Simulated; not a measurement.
# P2K4Be, a composed functional: a self-consistent calculation at fixed positions

Program: an electronic-structure code (development build), plane waves with its own PAW datasets. The cell matches entry 8104383 of the Crystallography Open Database, at 0.970 times its volume per atom.

## Input

Lengths are in Å, energies in eV and positions fractional. Keys for the starting density, mixing and convergence are left out.

```yaml
crystal:
  lattice:
    - [5.531792, 0.0, 0.0]
    - [-2.765896, 4.790672, 0.0]
    - [0.0, -3.193778, 8.293065]
  atoms:
    - { symbol: P, position: [0.07885, 0.1577, 0.23655] }
    - { symbol: P, position: [0.92115, 0.8423, 0.76345] }
    - { symbol: K, position: [0.37662, 0.75324, 0.12986] }
    - { symbol: K, position: [0.62338, 0.24676, 0.87014] }
    - { symbol: K, position: [0.20862, 0.41724, 0.62586] }
    - { symbol: K, position: [0.79138, 0.58276, 0.37414] }
    - { symbol: Be, position: [0.0, 0.0, 0.0] }
kpoints:
  mp_grid: { grid: [4, 4, 2], shift: [0.0, 0.5, 0.0] }
magnetization:
  spin_polarized: false
scf:
  occupations: { method: methfessel_paxton, width: 0.0723 }
  lower_state_search: "off"
hamiltonian:
  pseudopotentials: { kind: paw }
  xc: { exchange: slater, correlation: none }
basis:
  ecutwfc: 420
```

## Result

- Free energy: -7293.8296 eV per cell, -1041.9757 eV per atom (its zero depends on the PAW datasets)
- Energy extrapolated to zero smearing: -7293.8296 eV per cell
- Valence electrons: 48
- k-points at the start of the run: 12
- Spin: not polarised

Electrons near each atom are the smooth valence density's integral over a sphere (radii in Å: P 1.39, K 1.40, Be 1.31). The spheres may overlap, only waves up to 11 Å⁻¹ are summed, and the values aren't ionic charges.

| Atom | Electrons |
|---|---|
| P 1 | 4.40 |
| P 2 | 4.40 |
| K 3 | 7.83 |
| K 4 | 7.83 |
| K 5 | 7.82 |
| K 6 | 7.82 |
| Be 7 | 2.24 |

Long-wave Fourier components of the smooth valence density, as its integral over the cell times exp(-iG·r), in electrons:

| h k l | d, Å | Re | Im |
|---|---|---|---|
| 0 0 1 | 8.293 | 2.20 | 0.00 |
| 0 1 -1 | 4.704 | 1.31 | 0.00 |
| 1 0 0 | 4.704 | 1.31 | 0.00 |
| 1 -1 0 | 4.704 | 1.31 | 0.00 |
| 0 1 0 | 4.471 | -6.35 | 0.00 |
| 1 0 -1 | 4.471 | -6.35 | 0.00 |
| 1 -1 1 | 4.471 | -6.35 | 0.00 |
| 0 0 2 | 4.146 | -6.22 | 0.00 |
| 0 1 -2 | 3.795 | -7.27 | 0.00 |
| 1 0 1 | 3.795 | -7.27 | 0.00 |
| 1 -1 -1 | 3.795 | -7.27 | 0.00 |
| 0 1 1 | 3.451 | 16.2 | 0.00 |
| 1 0 -2 | 3.451 | 16.2 | 0.00 |
| 1 -1 2 | 3.451 | 16.2 | 0.00 |

This state isn't known to be the ground state.
